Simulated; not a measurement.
# Sn2Zr6, r2SCAN: a self-consistent calculation at fixed positions

Program: an electronic-structure code (development build), plane waves with its own PAW datasets. The cell is a known structure type with other elements put in, at an estimated volume. It was generated, and needn't be a real material.

## Input

Lengths are in Å, energies in eV and positions fractional. Keys for the starting density, mixing and convergence are left out.

```yaml
crystal:
  lattice:
    - [5.701955, 0.0, 0.0]
    - [0.0, 5.701955, 0.0]
    - [0.0, 0.0, 5.701955]
  atoms:
    - { symbol: Sn, position: [0.0, 0.0, 0.0] }
    - { symbol: Sn, position: [0.5, 0.5, 0.5] }
    - { symbol: Zr, position: [0.25, 0.0, 0.5] }
    - { symbol: Zr, position: [0.5, 0.75, 0.0] }
    - { symbol: Zr, position: [0.75, 0.0, 0.5] }
    - { symbol: Zr, position: [0.5, 0.25, 0.0] }
    - { symbol: Zr, position: [0.0, 0.5, 0.75] }
    - { symbol: Zr, position: [0.0, 0.5, 0.25] }
kpoints:
  mp_grid: { grid: [3, 3, 3], shift: [0.0, 0.0, 0.0] }
magnetization:
  spin_polarized: false
scf:
  occupations: { method: tetrahedron }
  lower_state_search: "off"
hamiltonian:
  pseudopotentials: { kind: paw }
  xc: r2scan
basis:
  ecutwfc: 500
```

## Result

- Free energy: -37250.4321 eV per cell, -4656.3040 eV per atom (its zero depends on the PAW datasets)
- Valence electrons: 100
- k-points at the start of the run: 4
- Spin: not polarised

Electrons near each atom are the smooth valence density's integral over a sphere (radii in Å: Sn 1.40, Zr 1.40). The spheres may overlap, only waves up to 11 Å⁻¹ are summed, and the values aren't ionic charges.

| Atom | Electrons |
|---|---|
| Sn 1 | 12.40 |
| Sn 2 | 12.40 |
| Zr 3 | 10.03 |
| Zr 4 | 10.03 |
| Zr 5 | 10.03 |
| Zr 6 | 10.03 |
| Zr 7 | 10.03 |
| Zr 8 | 10.03 |

Long-wave Fourier components of the smooth valence density, as its integral over the cell times exp(-iG·r), in electrons:

| h k l | d, Å | Re | Im |
|---|---|---|---|
| 0 1 1 | 4.032 | 4.45 | 0.00 |
| 0 1 -1 | 4.032 | 4.45 | 0.00 |
| 1 0 1 | 4.032 | 4.45 | 0.00 |
| 1 0 -1 | 4.032 | 4.45 | 0.00 |
| 1 1 0 | 4.032 | 4.45 | 0.00 |
| 1 -1 0 | 4.032 | 4.45 | 0.00 |
| 0 0 2 | 2.851 | 27.1 | 0.00 |
| 0 2 0 | 2.851 | 27.1 | 0.00 |
| 2 0 0 | 2.851 | 27.1 | 0.00 |
| 0 1 2 | 2.550 | 18.8 | 0.00 |
| 0 1 -2 | 2.550 | 18.8 | 0.00 |
| 0 2 1 | 2.550 | -18.8 | 0.00 |
| 0 2 -1 | 2.550 | -18.8 | 0.00 |
| 1 0 2 | 2.550 | -18.8 | 0.00 |

This state isn't known to be the ground state.
